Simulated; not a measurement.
# HfHg, PBE: a self-consistent calculation at fixed positions

Program: an electronic-structure code (development build), plane waves with its own PAW datasets. The cell is a known structure type with other elements put in, at an estimated volume. It was generated, and needn't be a real material.

## Input

Lengths are in Å, energies in eV and positions fractional. Keys for the starting density, mixing and convergence are left out.

```yaml
crystal:
  lattice:
    - [0.0, 2.674765, 2.674765]
    - [2.674765, 0.0, 2.674765]
    - [2.674765, 2.674765, 0.0]
  atoms:
    - { symbol: Hf, position: [0.0, 0.0, 0.0] }
    - { symbol: Hg, position: [0.5, 0.5, 0.5] }
kpoints:
  mp_grid: { grid: [6, 6, 6], shift: [0.0, 0.0, 0.0] }
magnetization:
  spin_polarized: false
scf:
  occupations: { method: fermi_dirac }
  lower_state_search: "off"
hamiltonian:
  pseudopotentials: { kind: paw }
  xc: pbe
basis:
  ecutwfc: 420
```

## Result

- Free energy: -29533.2241 eV per cell, -14766.6120 eV per atom (its zero depends on the PAW datasets)
- Energy extrapolated to zero smearing: -29533.1902 eV per cell
- Valence electrons: 46
- k-points at the start of the run: 16
- Spin: not polarised

Electrons near each atom are the smooth valence density's integral over a sphere (radii in Å: Hf 1.40, Hg 1.40). The spheres may overlap, only waves up to 11 Å⁻¹ are summed, and the values aren't ionic charges.

| Atom | Electrons |
|---|---|
| Hf 1 | 24.19 |
| Hg 2 | 19.18 |

Long-wave Fourier components of the smooth valence density, as its integral over the cell times exp(-iG·r), in electrons:

| h k l | d, Å | Re | Im |
|---|---|---|---|
| 0 0 1 | 3.089 | 4.94 | 0.00 |
| 0 1 0 | 3.089 | 4.94 | 0.00 |
| 1 0 0 | 3.089 | 4.94 | 0.00 |
| 1 1 1 | 3.089 | 4.94 | 0.00 |
| 0 1 1 | 2.675 | 27.1 | 0.00 |
| 1 0 1 | 2.675 | 27.1 | 0.00 |
| 1 1 0 | 2.675 | 27.1 | 0.00 |
| 0 1 -1 | 1.891 | 18.3 | 0.00 |
| 1 0 -1 | 1.891 | 18.3 | 0.00 |
| 1 1 2 | 1.891 | 18.3 | 0.00 |
| 1 2 1 | 1.891 | 18.3 | 0.00 |
| 1 -1 0 | 1.891 | 18.3 | 0.00 |
| 2 1 1 | 1.891 | 18.3 | 0.00 |
| 0 1 2 | 1.613 | 3.90 | 0.00 |

This state isn't known to be the ground state.
